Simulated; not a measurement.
# O6Cr2, a composed functional: a self-consistent calculation at fixed positions

Program: an electronic-structure code (development build), plane waves with its own PAW datasets. The cell is strained, with displaced atoms. It was generated, and needn't be a real material.

## Input

Lengths are in Å, energies in eV and positions fractional. Keys for the starting density, mixing and convergence are left out.

```yaml
crystal:
  lattice:
    - [2.35499185, 4.19632748, 0.01200237]
    - [2.33088722, -4.18283711, -0.02802507]
    - [0.01921454, -0.02686427, -5.65505539]
  atoms:
    - { symbol: O, position: [0.17034361, 0.46314619, 0.77484755] }
    - { symbol: O, position: [0.45518342, 0.10863871, 0.24661957] }
    - { symbol: Cr, position: [0.88672043, 0.10251786, 0.73881211] }
    - { symbol: Cr, position: [0.0998192, 0.92081705, 0.25972635] }
    - { symbol: O, position: [0.87192767, 0.86634795, 0.00341741] }
    - { symbol: O, position: [0.86996383, 0.86998633, 0.48964785] }
    - { symbol: O, position: [0.66666524, 0.20707622, 0.74179698] }
    - { symbol: O, position: [0.21151335, 0.64201885, 0.24997911] }
kpoints:
  mp_grid: { grid: [5, 5, 3], shift: [0.5, 0.0, 0.5] }
magnetization:
  spin_polarized: false
scf:
  occupations: { method: fermi_dirac }
  lower_state_search: "off"
hamiltonian:
  pseudopotentials: { kind: paw }
  xc: { exchange: r2scan, correlation: pbe }
basis:
  ecutwfc: 500
```

## Result

- Free energy: -10168.1906 eV per cell, -1271.0238 eV per atom (its zero depends on the PAW datasets)
- Energy extrapolated to zero smearing: -10168.1774 eV per cell
- Valence electrons: 64
- k-points at the start of the run: 38
- Spin: not polarised

Electrons near each atom are the smooth valence density's integral over a sphere (radii in Å: O 0.95, Cr 1.40). The spheres may overlap, only waves up to 11 Å⁻¹ are summed, and the values aren't ionic charges.

| Atom | Electrons |
|---|---|
| O 1 | 5.74 |
| O 2 | 5.93 |
| Cr 3 | 17.41 |
| Cr 4 | 17.16 |
| O 5 | 5.74 |
| O 6 | 5.87 |
| O 7 | 6.14 |
| O 8 | 5.62 |

Long-wave Fourier components of the smooth valence density, as its integral over the cell times exp(-iG·r), in electrons:

| h k l | d, Å | Re | Im |
|---|---|---|---|
| 0 0 1 | 5.655 | -0.80 | -0.67 |
| 1 -1 0 | 4.189 | 3.38 | 2.31 |
| 1 0 0 | 4.100 | 20.2 | 1.67 |
| 0 1 0 | 4.080 | 21.9 | 1.02 |
| 1 -1 -1 | 3.382 | 23.1 | 1.70 |
| 1 -1 1 | 3.351 | -23.8 | -0.92 |
| 0 1 1 | 3.325 | 15.2 | -4.80 |
| 1 0 1 | 3.321 | -18.1 | 1.51 |
| 1 0 -1 | 3.317 | 16.9 | -3.51 |
| 0 1 -1 | 3.292 | -18.8 | 5.17 |
| 0 0 2 | 2.827 | -25.6 | 0.93 |
| 2 -1 0 | 2.405 | 7.03 | 11.5 |
| 1 -2 0 | 2.393 | 4.90 | -15.7 |
| 1 -1 -2 | 2.354 | 11.7 | -2.39 |

This state isn't known to be the ground state.
